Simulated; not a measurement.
# N2CLi2, B3LYP5: a self-consistent calculation at fixed positions

Program: an electronic-structure code (development build), plane waves with its own PAW datasets. The cell matches entry 4031435 of the Crystallography Open Database, at 1.014 times its volume per atom.

## Input

Lengths are in Å, energies in eV and positions fractional. Keys for the starting density, mixing and convergence are left out.

```yaml
crystal:
  lattice:
    - [0.0, 3.704171, 0.0]
    - [3.704171, 0.0, 0.0]
    - [1.852086, 1.852086, -4.354184]
  atoms:
    - { symbol: "N", position: [0.1419, 0.1419, 0.7162] }
    - { symbol: "N", position: [0.8581, 0.8581, 0.2838] }
    - { symbol: C, position: [0.0, 0.0, 0.0] }
    - { symbol: Li, position: [0.75, 0.25, 0.5] }
    - { symbol: Li, position: [0.25, 0.75, 0.5] }
kpoints:
  mp_grid: { grid: [3, 3, 3], shift: [0, 0, 0] }
magnetization:
  spin_polarized: false
scf:
  occupations: { method: methfessel_paxton, width: 0.1374 }
hamiltonian:
  pseudopotentials: { kind: paw }
  xc: b3lyp5
basis:
  ecutwfc: 420
```

## Result

The hybrid ran on the mesh above. Its free energy and density were then corrected to a 5×5×4 mesh, by adding the change that a BLYP run showed between the two meshes.

- Free energy: -1435.3314 eV per cell, -287.0663 eV per atom (its zero depends on the PAW datasets)
- Valence electrons: 20
- k-points at the start of the run: 6
- Spin: not polarised

Electrons near each atom are the smooth valence density's integral over a sphere (radii in Å: N 1.02, C 1.06, Li 1.40). The spheres may overlap, only waves up to 11 Å⁻¹ are summed, and the values aren't ionic charges.

| Atom | Electrons |
|---|---|
| N 1 | 5.37 |
| N 2 | 5.37 |
| C 3 | 5.18 |
| Li 4 | 3.26 |
| Li 5 | 3.26 |

Long-wave Fourier components of the smooth valence density, as its integral over the cell times exp(-iG·r), in electrons:

| h k l | d, Å | Re | Im |
|---|---|---|---|
| 0 0 1 | 4.354 | -3.54 | 0.00 |
| 0 1 1 | 3.409 | 7.26 | 0.00 |
| 1 0 1 | 3.409 | 7.26 | 0.00 |
| 0 1 0 | 3.409 | 7.26 | 0.00 |
| 1 0 0 | 3.409 | 7.26 | 0.00 |
| 1 1 1 | 2.619 | 4.48 | 0.00 |
| 1 -1 0 | 2.619 | 4.48 | 0.00 |
| 0 1 2 | 2.285 | -3.28 | 0.00 |
| 1 0 2 | 2.285 | -3.28 | 0.00 |
| 0 1 -1 | 2.285 | -3.28 | 0.00 |
| 1 0 -1 | 2.285 | -3.28 | 0.00 |
| 1 1 0 | 2.244 | 3.55 | 0.00 |
| 1 1 2 | 2.244 | 3.55 | 0.00 |
| 1 -1 1 | 2.244 | 3.55 | 0.00 |

This state isn't known to be the ground state.
